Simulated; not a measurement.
# Pt3BTb, PBE: a self-consistent calculation at fixed positions

Program: an electronic-structure code (development build), plane waves with its own PAW datasets. The cell is a known structure type with other elements put in, then strained and with its atoms displaced. It was generated, and needn't be a real material.

## Input

Lengths are in Å, energies in eV and positions fractional. Keys for the starting density, mixing and convergence are left out.

```yaml
crystal:
  lattice:
    - [4.275092, 0.024451, 0.005565]
    - [0.024451, 4.250662, 0.003833]
    - [0.005565, 0.003833, 4.256587]
  atoms:
    - { symbol: Pt, position: [0.008532, 0.461124, 0.475504] }
    - { symbol: Pt, position: [0.526424, 0.992493, 0.529778] }
    - { symbol: Pt, position: [0.569215, 0.5147, 0.018353] }
    - { symbol: B, position: [0.49434, 0.533471, 0.522756] }
    - { symbol: Tb, position: [0.980172, 0.034366, 0.949096], spin: -0.22 }
kpoints:
  mp_grid: { grid: [4, 4, 4], shift: [0.0, 0.5, 0.5] }
magnetization:
  spin_polarized: true
scf:
  occupations: { method: gaussian, width: 0.1688 }
hamiltonian:
  pseudopotentials: { kind: paw }
  xc: pbe
basis:
  ecutwfc: 420
```

## Result

- Free energy: -47671.3215 eV per cell, -9534.2643 eV per atom (its zero depends on the PAW datasets)
- Energy extrapolated to zero smearing: -47671.2696 eV per cell
- Valence electrons: 76
- k-points at the start of the run: 32
- Spin: collinear
- Total spin moment of the cell: about -5.9 μB

Electrons near each atom are the smooth valence density's integral over a sphere (radii in Å: Pt 1.40, B 1.15, Tb 1.40). The spheres may overlap, only waves up to 11 Å⁻¹ are summed, and the values aren't ionic charges. The spin moments are the program's own, from other spheres that don't overlap.

| Atom | Electrons | Spin moment, μB |
|---|---|---|
| Pt 1 | 17.25 | 0.00 |
| Pt 2 | 17.30 | 0.00 |
| Pt 3 | 17.25 | -0.01 |
| B 4 | 3.47 | 0.01 |
| Tb 5 | 17.00 | -5.84 |

Long-wave Fourier components of the smooth valence density, as its integral over the cell times exp(-iG·r), in electrons:

| h k l | d, Å | Re | Im |
|---|---|---|---|
| 1 0 0 | 4.275 | -0.13 | 9.14 |
| 0 0 1 | 4.257 | -1.89 | 3.71 |
| 0 1 0 | 4.250 | -1.34 | -4.09 |
| 1 1 0 | 3.032 | 0.69 | -7.64 |
| 1 0 1 | 3.020 | 1.84 | 5.75 |
| 1 0 -1 | 3.012 | 2.54 | 4.00 |
| 0 1 1 | 3.010 | 1.30 | 8.70 |
| 0 1 -1 | 3.005 | 0.61 | -7.86 |
| 1 -1 0 | 2.997 | 1.36 | 6.15 |
| 1 1 1 | 2.473 | 32.2 | -2.42 |
| 1 1 -1 | 2.466 | 33.4 | -6.38 |
| 1 -1 1 | 2.451 | 31.0 | -2.77 |
| 1 -1 -1 | 2.450 | 33.7 | -6.19 |
| 2 0 0 | 2.137 | 27.0 | -6.40 |

This state isn't known to be the ground state. An open f shell has many self-consistent states, and a run often ends in a higher one.
